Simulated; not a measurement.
# Sn4Pd4Gd4, PBE: a self-consistent calculation at fixed positions

Program: an electronic-structure code (development build), plane waves with its own PAW datasets. The cell is a slab in vacuum. It was generated, and needn't be a real material.

## Input

Lengths are in Å, energies in eV and positions fractional. Keys for the starting density, mixing and convergence are left out.

```yaml
crystal:
  lattice:
    - [8.958188, 0.0, 0.0]
    - [2.578686, 9.080209, 0.0]
    - [0.0, 0.0, 14.560363]
  atoms:
    - { symbol: Sn, position: [0.272916, 0.397011, 0.002908] }
    - { symbol: Sn, position: [0.975181, 0.725527, 0.241474] }
    - { symbol: Sn, position: [0.744509, 0.053461, 0.05594] }
    - { symbol: Sn, position: [0.679402, 0.544577, 0.036029] }
    - { symbol: Pd, position: [0.047147, 0.971986, 0.162594] }
    - { symbol: Pd, position: [0.151837, 0.438991, 0.178478] }
    - { symbol: Pd, position: [0.596251, 0.328432, 0.11802] }
    - { symbol: Pd, position: [0.686894, 0.814386, 0.135976] }
    - { symbol: Gd, position: [0.000714, 0.683768, 0.015025] }
    - { symbol: Gd, position: [0.358635, 0.111371, 0.13175] }
    - { symbol: Gd, position: [0.359513, 0.67401, 0.164699] }
    - { symbol: Gd, position: [0.957067, 0.273629, 0.036452] }
kpoints:
  mp_grid: { grid: [2, 2, 1], shift: [0.0, 0.0, 0.0] }
magnetization:
  spin_polarized: false
scf:
  occupations: { method: methfessel_paxton, width: 0.0455 }
  lower_state_search: "off"
hamiltonian:
  pseudopotentials: { kind: paw }
  xc: pbe
basis:
  ecutwfc: 420
```

## Result

- Free energy: -89286.1389 eV per cell, -7440.5116 eV per atom (its zero depends on the PAW datasets)
- Energy extrapolated to zero smearing: -89286.1460 eV per cell
- Valence electrons: 200
- k-points at the start of the run: 4
- Spin: not polarised

Electrons near each atom are the smooth valence density's integral over a sphere (radii in Å: Sn 1.40, Pd 1.40, Gd 1.40). The spheres may overlap, only waves up to 11 Å⁻¹ are summed, and the values aren't ionic charges.

| Atom | Electrons |
|---|---|
| Sn 1 | 12.20 |
| Sn 2 | 12.11 |
| Sn 3 | 12.19 |
| Sn 4 | 12.21 |
| Pd 5 | 17.07 |
| Pd 6 | 17.13 |
| Pd 7 | 17.15 |
| Pd 8 | 17.11 |
| Gd 9 | 15.77 |
| Gd 10 | 15.74 |
| Gd 11 | 15.72 |
| Gd 12 | 15.78 |

Long-wave Fourier components of the smooth valence density, as its integral over the cell times exp(-iG·r), in electrons:

| h k l | d, Å | Re | Im |
|---|---|---|---|
| 0 0 1 | 14.560 | 137 | -111 |
| 0 1 0 | 9.080 | -17.2 | 4.27 |
| 1 0 0 | 8.617 | 22.0 | -0.66 |
| 0 1 1 | 7.705 | -2.27 | -10.6 |
| 0 1 -1 | 7.705 | -27.6 | -9.54 |
| 1 0 1 | 7.416 | 1.69 | 0.15 |
| 1 0 -1 | 7.416 | 18.6 | 16.9 |
| 1 1 0 | 7.330 | -7.97 | 29.9 |
| 0 0 2 | 7.280 | 23.4 | -117 |
| 1 1 1 | 6.547 | 12.3 | 15.9 |
| 1 1 -1 | 6.547 | -22.8 | 13.1 |
| 0 1 2 | 5.680 | -18.0 | -30.7 |
| 0 1 -2 | 5.680 | -10.9 | -18.8 |
| 1 0 2 | 5.561 | 3.00 | 31.6 |

This state isn't known to be the ground state.
